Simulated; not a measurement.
# AuF2Cs2Br4, PBE: a self-consistent calculation at fixed positions

Program: an electronic-structure code (development build), plane waves with its own PAW datasets. The cell is a known structure type with other elements put in, at an estimated volume. It was generated, and needn't be a real material.

## Input

Lengths are in Å, energies in eV and positions fractional. Keys for the starting density, mixing and convergence are left out.

```yaml
crystal:
  lattice:
    - [-3.93449, 3.93449, 4.210566]
    - [3.93449, -3.93449, 4.210566]
    - [3.93449, 3.93449, -4.210566]
  atoms:
    - { symbol: Au, position: [0.0, 0.0, 0.0] }
    - { symbol: F, position: [0.34815, 0.34815, 0.0] }
    - { symbol: F, position: [0.65185, 0.65185, 0.0] }
    - { symbol: Cs, position: [0.75, 0.25, 0.5] }
    - { symbol: Cs, position: [0.25, 0.75, 0.5] }
    - { symbol: Br, position: [0.20356, 0.20356, 0.40712] }
    - { symbol: Br, position: [0.20356, 0.79644, 0.0] }
    - { symbol: Br, position: [0.79644, 0.79644, 0.59288] }
    - { symbol: Br, position: [0.79644, 0.20356, 0.0] }
kpoints:
  mp_grid: { grid: [3, 3, 3], shift: [0.0, 0.0, 0.0] }
magnetization:
  spin_polarized: false
scf:
  occupations: { method: fermi_dirac }
  lower_state_search: "off"
hamiltonian:
  pseudopotentials: { kind: paw }
  xc: pbe
basis:
  ecutwfc: 420
```

## Result

- Free energy: -37242.1935 eV per cell, -4138.0215 eV per atom (its zero depends on the PAW datasets)
- Energy extrapolated to zero smearing: -37242.0855 eV per cell
- Valence electrons: 79
- k-points at the start of the run: 6
- Spin: not polarised

Electrons near each atom are the smooth valence density's integral over a sphere (radii in Å: Au 1.40, F 0.96, Cs 1.40, Br 1.40). The spheres may overlap, only waves up to 11 Å⁻¹ are summed, and the values aren't ionic charges.

| Atom | Electrons |
|---|---|
| Au 1 | 18.42 |
| F 2 | 6.48 |
| F 3 | 6.48 |
| Cs 4 | 6.71 |
| Cs 5 | 6.71 |
| Br 6 | 6.29 |
| Br 7 | 6.29 |
| Br 8 | 6.29 |
| Br 9 | 6.29 |

Long-wave Fourier components of the smooth valence density, as its integral over the cell times exp(-iG·r), in electrons:

| h k l | d, Å | Re | Im |
|---|---|---|---|
| 0 1 -1 | 5.750 | 14.9 | 0.00 |
| 1 0 0 | 5.750 | 14.9 | 0.00 |
| 0 1 0 | 5.750 | 14.9 | 0.00 |
| 1 0 -1 | 5.750 | 14.9 | 0.00 |
| 0 0 1 | 5.564 | 18.8 | 0.00 |
| 1 -1 0 | 5.564 | 18.8 | 0.00 |
| 1 1 -1 | 4.211 | 18.1 | 0.00 |
| 1 -1 1 | 3.934 | 21.5 | 0.00 |
| 1 -1 -1 | 3.934 | 21.5 | 0.00 |
| 0 2 -1 | 3.358 | 17.2 | 0.00 |
| 1 1 0 | 3.358 | 17.2 | 0.00 |
| 2 0 -1 | 3.358 | 17.2 | 0.00 |
| 1 1 -2 | 3.358 | 17.2 | 0.00 |
| 1 0 1 | 3.247 | 2.52 | 0.00 |

This state isn't known to be the ground state.
